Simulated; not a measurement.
# Cs4Si2As4, PBE: a self-consistent calculation at fixed positions

Program: an electronic-structure code (development build), plane waves with its own PAW datasets. The cell is strained, with displaced atoms. It was generated, and needn't be a real material.

## Input

Lengths are in Å, energies in eV and positions fractional. Keys for the starting density, mixing and convergence are left out.

```yaml
crystal:
  lattice:
    - [0.015515, -0.03982, 6.551669]
    - [7.511707, -4.020463, 3.316744]
    - [7.384778, 3.808186, -3.281884]
  atoms:
    - { symbol: Cs, position: [0.311458, 0.033212, 0.689169] }
    - { symbol: Cs, position: [0.677041, 0.974068, 0.323219] }
    - { symbol: Cs, position: [0.152677, 0.699852, 0.030345] }
    - { symbol: Cs, position: [0.816414, 0.319743, 0.963224] }
    - { symbol: Si, position: [0.234516, 0.501766, 0.48027] }
    - { symbol: Si, position: [0.713375, 0.52411, 0.484051] }
    - { symbol: As, position: [0.351053, 0.744652, 0.444842] }
    - { symbol: As, position: [0.648472, 0.248559, 0.549789] }
    - { symbol: As, position: [0.147566, 0.444196, 0.757408] }
    - { symbol: As, position: [0.801779, 0.579288, 0.23128] }
kpoints:
  mp_grid: { grid: [4, 3, 3], shift: [0.5, 0.5, 0.0] }
magnetization:
  spin_polarized: false
scf:
  occupations: { method: fermi_dirac }
  lower_state_search: "off"
hamiltonian:
  pseudopotentials: { kind: paw }
  xc: pbe
basis:
  ecutwfc: 420
```

## Result

- Free energy: -43383.3541 eV per cell, -4338.3354 eV per atom (its zero depends on the PAW datasets)
- Energy extrapolated to zero smearing: -43383.3523 eV per cell
- Valence electrons: 104
- k-points at the start of the run: 18
- Spin: not polarised

Electrons near each atom are the smooth valence density's integral over a sphere (radii in Å: Cs 1.40, Si 1.40, As 1.40). The spheres may overlap, only waves up to 11 Å⁻¹ are summed, and the values aren't ionic charges.

| Atom | Electrons |
|---|---|
| Cs 1 | 6.69 |
| Cs 2 | 6.69 |
| Cs 3 | 6.70 |
| Cs 4 | 6.69 |
| Si 5 | 3.15 |
| Si 6 | 3.33 |
| As 7 | 14.14 |
| As 8 | 14.01 |
| As 9 | 13.94 |
| As 10 | 14.05 |

Long-wave Fourier components of the smooth valence density, as its integral over the cell times exp(-iG·r), in electrons:

| h k l | d, Å | Re | Im |
|---|---|---|---|
| 0 1 1 | 7.446 | 19.6 | 0.49 |
| 0 1 0 | 6.982 | -23.2 | 2.34 |
| 0 0 1 | 6.821 | -22.1 | -0.53 |
| 1 1 0 | 6.006 | 1.40 | -1.10 |
| 1 0 -1 | 5.987 | 0.01 | -3.15 |
| 1 1 -1 | 5.043 | -1.59 | 0.37 |
| 1 0 0 | 4.984 | -2.87 | 2.21 |
| 0 2 1 | 4.241 | -6.72 | 4.35 |
| 1 2 0 | 4.218 | 21.4 | 1.21 |
| 1 -1 -1 | 4.170 | 19.6 | 2.09 |
| 1 0 -2 | 4.133 | -21.1 | 0.98 |
| 0 1 2 | 4.133 | -2.54 | -0.64 |
| 1 1 1 | 4.113 | -22.2 | -2.71 |
| 1 2 1 | 3.965 | 1.07 | -0.49 |

This state isn't known to be the ground state.
